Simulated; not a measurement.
# Mg2Eu2, PBE: a self-consistent calculation at fixed positions

Program: an electronic-structure code (development build), plane waves with its own PAW datasets. The cell is a known structure type with other elements put in, at an estimated volume. It was generated, and needn't be a real material.

## Input

Lengths are in Å, energies in eV and positions fractional. Keys for the starting density, mixing and convergence are left out.

```yaml
crystal:
  lattice:
    - [3.89348767, 0.0, 3.89348767]
    - [0.0, 3.89348767, 0.0]
    - [3.89348767, 0.0, -3.89348767]
  atoms:
    - { symbol: Mg, position: [0.0, 0.5, 0.5] }
    - { symbol: Mg, position: [0.5, 0.5, 0.0] }
    - { symbol: Eu, position: [0.0, 0.0, 0.0], spin: 7.0 }
    - { symbol: Eu, position: [0.5, 0.0, 0.5], spin: -7.0 }
kpoints:
  mp_grid: { grid: [3, 5, 3], shift: [0.5, 0.0, 0.5] }
magnetization:
  spin_polarized: true
scf:
  occupations: { method: fermi_dirac }
hamiltonian:
  pseudopotentials: { kind: paw }
  xc: pbe
basis:
  ecutwfc: 420
```

## Result

- Free energy: -21381.0497 eV per cell, -5345.2624 eV per atom (its zero depends on the PAW datasets)
- Energy extrapolated to zero smearing: -21380.9542 eV per cell
- Valence electrons: 54
- k-points at the start of the run: 9
- Spin: collinear
- Total spin moment of the cell: about 0.0 μB

Electrons near each atom are the smooth valence density's integral over a sphere (radii in Å: Mg 1.40, Eu 1.40). The spheres may overlap, only waves up to 11 Å⁻¹ are summed, and the values aren't ionic charges. The spin moments are the program's own, from other spheres that don't overlap.

| Atom | Electrons | Spin moment, μB |
|---|---|---|
| Mg 1 | 8.93 | 0.00 |
| Mg 2 | 8.93 | 0.00 |
| Eu 3 | 14.80 | 6.87 |
| Eu 4 | 14.80 | -6.87 |

Long-wave Fourier components of the smooth valence density, as its integral over the cell times exp(-iG·r), in electrons:

| h k l | d, Å | Re | Im |
|---|---|---|---|
| 0 1 0 | 3.893 | 7.63 | 0.00 |
| 1 0 1 | 3.893 | 7.65 | 0.00 |
| 1 0 -1 | 3.893 | 7.65 | 0.00 |
| 0 0 2 | 2.753 | 31.5 | 0.00 |
| 1 1 1 | 2.753 | 31.5 | 0.00 |
| 1 1 -1 | 2.753 | 31.5 | 0.00 |
| 1 -1 1 | 2.753 | 31.5 | 0.00 |
| 1 -1 -1 | 2.753 | 31.5 | 0.00 |
| 2 0 0 | 2.753 | 31.5 | 0.00 |
| 0 1 2 | 2.248 | 2.18 | 0.00 |
| 0 1 -2 | 2.248 | 2.18 | 0.00 |
| 2 1 0 | 2.248 | 2.18 | 0.00 |
| 2 -1 0 | 2.248 | 2.18 | 0.00 |
| 0 2 0 | 1.947 | 22.9 | 0.00 |

This state isn't known to be the ground state.
